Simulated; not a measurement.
# Zr2K4B4O12C, LDA: a self-consistent calculation at fixed positions

Program: an electronic-structure code (development build), plane waves with its own PAW datasets. The cell is a crystal's, with a point defect. It was generated, and needn't be a real material.

## Input

Lengths are in Å, energies in eV and positions fractional. Keys for the starting density, mixing and convergence are left out.

```yaml
crystal:
  lattice:
    - [8.198432, 4.687832, 0.019772]
    - [-2.750759, 4.71892, 0.003862]
    - [0.017767, -3.13076, 6.087575]
  atoms:
    - { symbol: Zr, position: [0.999815, 0.007847, 0.002953] }
    - { symbol: Zr, position: [0.499709, 0.494149, 0.997063] }
    - { symbol: K, position: [0.104656, 0.31521, 0.625382] }
    - { symbol: K, position: [0.604815, 0.808837, 0.626927] }
    - { symbol: K, position: [0.396754, 0.184417, 0.372124] }
    - { symbol: K, position: [0.898216, 0.686839, 0.376219] }
    - { symbol: B, position: [0.204118, 0.603496, 0.210852] }
    - { symbol: B, position: [0.701751, 0.102809, 0.209302] }
    - { symbol: B, position: [0.298172, 0.894206, 0.78931] }
    - { symbol: B, position: [0.795863, 0.391272, 0.786665] }
    - { symbol: O, position: [0.12734, 0.380346, 0.213926] }
    - { symbol: O, position: [0.626077, 0.881358, 0.216589] }
    - { symbol: O, position: [0.3522, 0.609446, 0.217428] }
    - { symbol: O, position: [0.85664, 0.107789, 0.218985] }
    - { symbol: O, position: [0.125341, 0.828092, 0.211129] }
    - { symbol: O, position: [0.625152, 0.32963, 0.210851] }
    - { symbol: O, position: [0.149877, 0.89441, 0.787614] }
    - { symbol: O, position: [0.651477, 0.392683, 0.789296] }
    - { symbol: O, position: [0.372027, 0.126712, 0.790381] }
    - { symbol: O, position: [0.873113, 0.618133, 0.786865] }
    - { symbol: O, position: [0.373872, 0.669323, 0.79056] }
    - { symbol: O, position: [0.873961, 0.16735, 0.790095] }
    - { symbol: C, position: [0.719538, 0.231419, 0.517614] }
kpoints:
  mp_grid: { grid: [2, 4, 3], shift: [0.5, 0.5, 0.0] }
magnetization:
  spin_polarized: false
scf:
  occupations: { method: fermi_dirac, width: 0.0792 }
  lower_state_search: "off"
hamiltonian:
  pseudopotentials: { kind: paw }
  xc: lda
total_charge: 1
basis:
  ecutwfc: 420
```

## Result

- Free energy: -21669.6622 eV per cell, -942.1592 eV per atom (its zero depends on the PAW datasets)
- Energy extrapolated to zero smearing: -21669.5947 eV per cell
- Valence electrons: 147
- k-points at the start of the run: 12
- Spin: not polarised

Electrons near each atom are the smooth valence density's integral over a sphere (radii in Å: Zr 1.40, K 1.40, B 1.15, O 0.95, C 1.06). The spheres may overlap, only waves up to 11 Å⁻¹ are summed, and the values aren't ionic charges.

| Atom | Electrons |
|---|---|
| Zr 1 | 10.00 |
| Zr 2 | 10.01 |
| K 3 | 7.82 |
| K 4 | 7.83 |
| K 5 | 7.83 |
| K 6 | 7.83 |
| B 7 | 4.78 |
| B 8 | 4.72 |
| B 9 | 4.72 |
| B 10 | 5.24 |
| O 11 | 5.78 |
| O 12 | 5.74 |
| O 13 | 5.79 |
| O 14 | 5.74 |
| O 15 | 5.75 |
| O 16 | 5.74 |
| O 17 | 5.79 |
| O 18 | 5.79 |
| O 19 | 5.77 |
| O 20 | 5.74 |
| O 21 | 5.76 |
| O 22 | 5.75 |
| C 23 | 3.27 |

Long-wave Fourier components of the smooth valence density, as its integral over the cell times exp(-iG·r), in electrons:

| h k l | d, Å | Re | Im |
|---|---|---|---|
| 1 0 0 | 9.153 | -0.47 | 3.27 |
| 0 0 1 | 6.093 | 12.6 | 0.16 |
| 1 0 -1 | 5.770 | 1.01 | -3.18 |
| 0 1 0 | 4.987 | 0.13 | -3.87 |
| 0 1 -1 | 4.981 | -0.61 | 2.69 |
| 1 -1 0 | 4.592 | 7.00 | -0.08 |
| 1 0 1 | 4.578 | -0.30 | -3.50 |
| 2 0 0 | 4.576 | 7.75 | -0.87 |
| 1 1 -1 | 4.558 | 7.33 | -1.25 |
| 1 -1 1 | 4.213 | 18.4 | -0.04 |
| 1 1 0 | 4.193 | 18.0 | 0.74 |
| 2 0 -1 | 4.188 | 17.8 | 2.46 |
| 2 -1 0 | 3.569 | 0.66 | -1.92 |
| 2 1 -1 | 3.539 | 1.55 | -2.58 |

This state isn't known to be the ground state.
